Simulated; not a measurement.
# Sc2Cd6, a composed functional: a self-consistent calculation at fixed positions

Program: an electronic-structure code (development build), plane waves with its own PAW datasets. The cell is strained, with displaced atoms. It was generated, and needn't be a real material.

## Input

Lengths are in Å, energies in eV and positions fractional. Keys for the starting density, mixing and convergence are left out.

```yaml
crystal:
  lattice:
    - [3.268521, 5.646885, -0.031874]
    - [-3.250659, 5.636572, -0.030837]
    - [-0.000796, -0.027758, 4.999618]
  atoms:
    - { symbol: Sc, position: [0.354088, 0.291541, 0.233494] }
    - { symbol: Sc, position: [0.658302, 0.67738, 0.710802] }
    - { symbol: Cd, position: [0.869899, 0.802249, 0.258669] }
    - { symbol: Cd, position: [0.158233, 0.681281, 0.697251] }
    - { symbol: Cd, position: [0.291788, 0.88574, 0.22109] }
    - { symbol: Cd, position: [0.145919, 0.130906, 0.736252] }
    - { symbol: Cd, position: [0.777167, 0.392814, 0.19852] }
    - { symbol: Cd, position: [0.629281, 0.186296, 0.759506] }
kpoints:
  mp_grid: { grid: [3, 3, 4], shift: [0.5, 0.5, 0.5] }
magnetization:
  spin_polarized: false
scf:
  occupations: { method: fermi_dirac, width: 0.0256 }
  lower_state_search: "off"
hamiltonian:
  pseudopotentials: { kind: paw }
  xc:
    exchange: { pbe: { weight: 1.0, kappa: 0.786, mu: 0.2521 } }
    correlation: pbe
basis:
  ecutwfc: 420
```

## Result

- Free energy: -53967.8159 eV per cell, -6745.9770 eV per atom (its zero depends on the PAW datasets)
- Energy extrapolated to zero smearing: -53967.8060 eV per cell
- Valence electrons: 142
- k-points at the start of the run: 18
- Spin: not polarised

Electrons near each atom are the smooth valence density's integral over a sphere (radii in Å: Sc 1.40, Cd 1.40). The spheres may overlap, only waves up to 11 Å⁻¹ are summed, and the values aren't ionic charges.

| Atom | Electrons |
|---|---|
| Sc 1 | 9.40 |
| Sc 2 | 9.39 |
| Cd 3 | 18.79 |
| Cd 4 | 18.78 |
| Cd 5 | 18.81 |
| Cd 6 | 18.78 |
| Cd 7 | 18.78 |
| Cd 8 | 18.78 |

Long-wave Fourier components of the smooth valence density, as its integral over the cell times exp(-iG·r), in electrons:

| h k l | d, Å | Re | Im |
|---|---|---|---|
| 1 0 0 | 5.652 | 8.20 | -2.33 |
| 1 1 0 | 5.641 | 11.2 | -2.62 |
| 0 1 0 | 5.637 | 10.3 | 3.50 |
| 0 0 1 | 4.999 | 0.35 | -0.06 |
| 1 1 -1 | 3.762 | 14.3 | -13.1 |
| 1 0 -1 | 3.756 | -16.3 | 7.06 |
| 0 1 -1 | 3.750 | -13.7 | -12.9 |
| 1 0 1 | 3.734 | 8.10 | 3.50 |
| 0 1 1 | 3.731 | 14.0 | -4.70 |
| 1 1 1 | 3.721 | -9.59 | -1.74 |
| 2 1 0 | 3.262 | -12.6 | -5.37 |
| 1 -1 0 | 3.260 | -9.93 | -33.4 |
| 1 2 0 | 3.253 | -13.0 | -6.37 |
| 2 0 0 | 2.826 | -37.3 | -13.2 |

This state isn't known to be the ground state.
